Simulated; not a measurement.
# Zn2W2O8, r2SCAN: a self-consistent calculation at fixed positions

Program: an electronic-structure code (development build), plane waves with its own PAW datasets. The cell is strained, with displaced atoms. It was generated, and needn't be a real material.

## Input

Lengths are in Å, energies in eV and positions fractional. Keys for the starting density, mixing and convergence are left out.

```yaml
crystal:
  lattice:
    - [4.62962362, -0.00445002, 0.00770804]
    - [-0.0054241, 5.61753011, 0.01975949]
    - [-0.04556264, 0.01706963, 4.94629616]
  atoms:
    - { symbol: Zn, position: [0.49699199, 0.68537025, 0.2459617] }
    - { symbol: Zn, position: [0.50474869, 0.31231526, 0.75226099] }
    - { symbol: W, position: [0.99530243, 0.17431485, 0.25903937] }
    - { symbol: W, position: [0.00261416, 0.82159435, 0.75347652] }
    - { symbol: O, position: [0.2484668, 0.35420688, 0.38043993] }
    - { symbol: O, position: [0.75284281, 0.35560189, 0.11127928] }
    - { symbol: O, position: [0.75333849, 0.64018007, 0.60886158] }
    - { symbol: O, position: [0.23958712, 0.63881963, 0.88422863] }
    - { symbol: O, position: [0.20122619, 0.89383842, 0.47920285] }
    - { symbol: O, position: [0.80429811, 0.8946987, 0.02333026] }
    - { symbol: O, position: [0.79168056, 0.10551279, 0.52195112] }
    - { symbol: O, position: [0.20192092, 0.10773576, 0.97630351] }
kpoints:
  mp_grid: { grid: [4, 3, 4], shift: [0.5, 0.0, 0.5] }
magnetization:
  spin_polarized: false
scf:
  occupations: { method: fermi_dirac }
  lower_state_search: "off"
hamiltonian:
  pseudopotentials: { kind: paw }
  xc: r2scan
basis:
  ecutwfc: 500
```

## Result

- Free energy: -31993.1602 eV per cell, -2666.0967 eV per atom (its zero depends on the PAW datasets)
- Energy extrapolated to zero smearing: -31993.1602 eV per cell
- Valence electrons: 100
- k-points at the start of the run: 24
- Spin: not polarised

Electrons near each atom are the smooth valence density's integral over a sphere (radii in Å: Zn 1.40, W 1.40, O 0.95). The spheres may overlap, only waves up to 11 Å⁻¹ are summed, and the values aren't ionic charges.

| Atom | Electrons |
|---|---|
| Zn 1 | 11.06 |
| Zn 2 | 11.12 |
| W 3 | 15.62 |
| W 4 | 15.72 |
| O 5 | 5.98 |
| O 6 | 5.96 |
| O 7 | 5.93 |
| O 8 | 6.02 |
| O 9 | 6.05 |
| O 10 | 6.06 |
| O 11 | 6.09 |
| O 12 | 5.98 |

Long-wave Fourier components of the smooth valence density, as its integral over the cell times exp(-iG·r), in electrons:

| h k l | d, Å | Re | Im |
|---|---|---|---|
| 0 1 0 | 5.617 | 5.33 | -0.25 |
| 0 0 1 | 4.946 | 0.07 | -0.09 |
| 1 0 0 | 4.630 | 7.32 | 0.25 |
| 0 1 1 | 3.725 | -7.60 | 0.21 |
| 0 1 -1 | 3.700 | 6.79 | 0.46 |
| 1 -1 0 | 3.576 | 18.0 | -0.57 |
| 1 1 0 | 3.569 | 19.4 | 0.64 |
| 1 0 -1 | 3.393 | -0.12 | -0.41 |
| 1 0 1 | 3.367 | -0.09 | -0.09 |
| 1 -1 -1 | 2.912 | -27.6 | 0.38 |
| 1 1 -1 | 2.896 | 27.0 | 0.80 |
| 1 1 1 | 2.893 | -26.7 | 0.48 |
| 1 -1 1 | 2.884 | 27.6 | -0.91 |
| 0 2 0 | 2.809 | -19.1 | -0.53 |

This state isn't known to be the ground state.
